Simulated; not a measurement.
# Cu2FeSnS4, PBE +U: a self-consistent calculation at fixed positions

Program: an electronic-structure code (development build), plane waves with its own PAW datasets. The cell matches entry 9004745 of the Crystallography Open Database, at 0.964 times its volume per atom.

## Input

Lengths are in Å, energies in eV and positions fractional. Keys for the starting density, mixing and convergence are left out.

```yaml
crystal:
  lattice:
    - [-2.69183956, 2.69183956, 5.29822389]
    - [2.69183956, -2.69183956, 5.29822389]
    - [2.69183956, 2.69183956, -5.29822389]
  atoms:
    - { symbol: Cu, position: [0.75, 0.25, 0.5], spin: 1, spin_axis: [1.0, 0.0, 0.0] }
    - { symbol: Cu, position: [0.25, 0.75, 0.5], spin: 1, spin_axis: [-0.5, 0.86602, 0.0] }
    - { symbol: Fe, position: [0.0, 0.0, 0.0], spin: 4, spin_axis: [-0.49999, -0.86603, 0.0] }
    - { symbol: Sn, position: [0.5, 0.5, 0.0] }
    - { symbol: S, position: [0.62593, 0.62593, 0.51162] }
    - { symbol: S, position: [0.37407, 0.88569, 0.0] }
    - { symbol: S, position: [0.11431, 0.11431, 0.48838] }
    - { symbol: S, position: [0.88569, 0.37407, 0.0] }
kpoints:
  mp_grid: { grid: [4, 4, 5], shift: [0.0, 0.0, 0.5] }
magnetization:
  noncollinear: true
  spin_orbit: false
scf:
  occupations: { method: fermi_dirac }
hamiltonian:
  pseudopotentials: { kind: paw }
  xc: pbe
  hubbard:
    projectors: all-electron-ortho-atomic
    sites:
      - { species: Cu, l: d, u_eff: 4.61 }
      - { species: Fe, l: d, u_eff: 4.59 }
basis:
  ecutwfc: 420
```

## Result

- Free energy: -27363.4923 eV per cell, -3420.4365 eV per atom (its zero depends on the PAW datasets)
- Energy extrapolated to zero smearing: -27363.4921 eV per cell
- Valence electrons: 92
- k-points at the start of the run: 80
- Spin: spinor wavefunctions
- Total spin moment of the cell: about (-2.0, -3.5, 0.0) μB

Electrons near each atom are the smooth valence density's integral over a sphere (radii in Å: Cu 1.40, Fe 1.40, Sn 1.40, S 1.32). The spheres may overlap, only waves up to 11 Å⁻¹ are summed, and the values aren't ionic charges. The spin moments are the program's own, under a smooth weight round each atom that overlaps its neighbours', so an atom can show some of a neighbour's spin and they needn't add up to the total.

| Atom | Electrons | Spin moment (x, y, z), μB |
|---|---|---|
| Cu 1 | 18.85 | -0.02, -0.03, 0.00 |
| Cu 2 | 18.85 | -0.02, -0.03, 0.00 |
| Fe 3 | 15.51 | -1.65, -2.86, 0.00 |
| Sn 4 | 12.50 | -0.01, -0.01, 0.00 |
| S 5 | 5.53 | -0.04, -0.06, 0.00 |
| S 6 | 5.53 | -0.04, -0.06, 0.00 |
| S 7 | 5.53 | -0.04, -0.06, 0.00 |
| S 8 | 5.53 | -0.04, -0.06, 0.00 |

Eigenvalues of the Hubbard occupation matrices (spin and orbital together):

- Cu 1 3d: 0.98 0.98 0.98 0.98 0.99 0.99 0.99 0.99 0.99 0.99
- Cu 2 3d: 0.98 0.98 0.98 0.98 0.99 0.99 0.99 0.99 0.99 0.99
- Fe 3 3d: 0.06 0.10 0.10 0.17 0.96 0.99 0.99 0.99 0.99 1.00

Long-wave Fourier components of the smooth valence density, as its integral over the cell times exp(-iG·r), in electrons:

| h k l | d, Å | Re | Im |
|---|---|---|---|
| 1 1 -1 | 5.298 | -10.4 | 0.00 |
| 0 1 0 | 4.800 | 3.28 | 0.00 |
| 0 1 -1 | 4.800 | 3.28 | 0.00 |
| 1 0 0 | 4.800 | 3.28 | 0.00 |
| 1 0 -1 | 4.800 | 3.28 | 0.00 |
| 0 0 1 | 3.807 | -9.77 | 0.00 |
| 1 -1 0 | 3.807 | -9.77 | 0.00 |
| 0 2 -1 | 3.092 | 49.4 | 11.1 |
| 1 1 0 | 3.092 | 49.4 | -11.1 |
| 1 1 -2 | 3.092 | 49.4 | -11.1 |
| 2 0 -1 | 3.092 | 49.4 | 11.1 |
| 1 2 -2 | 2.953 | 2.96 | 0.00 |
| 1 2 -1 | 2.953 | 2.96 | 0.00 |
| 2 1 -2 | 2.953 | 2.96 | 0.00 |

This state isn't known to be the ground state.
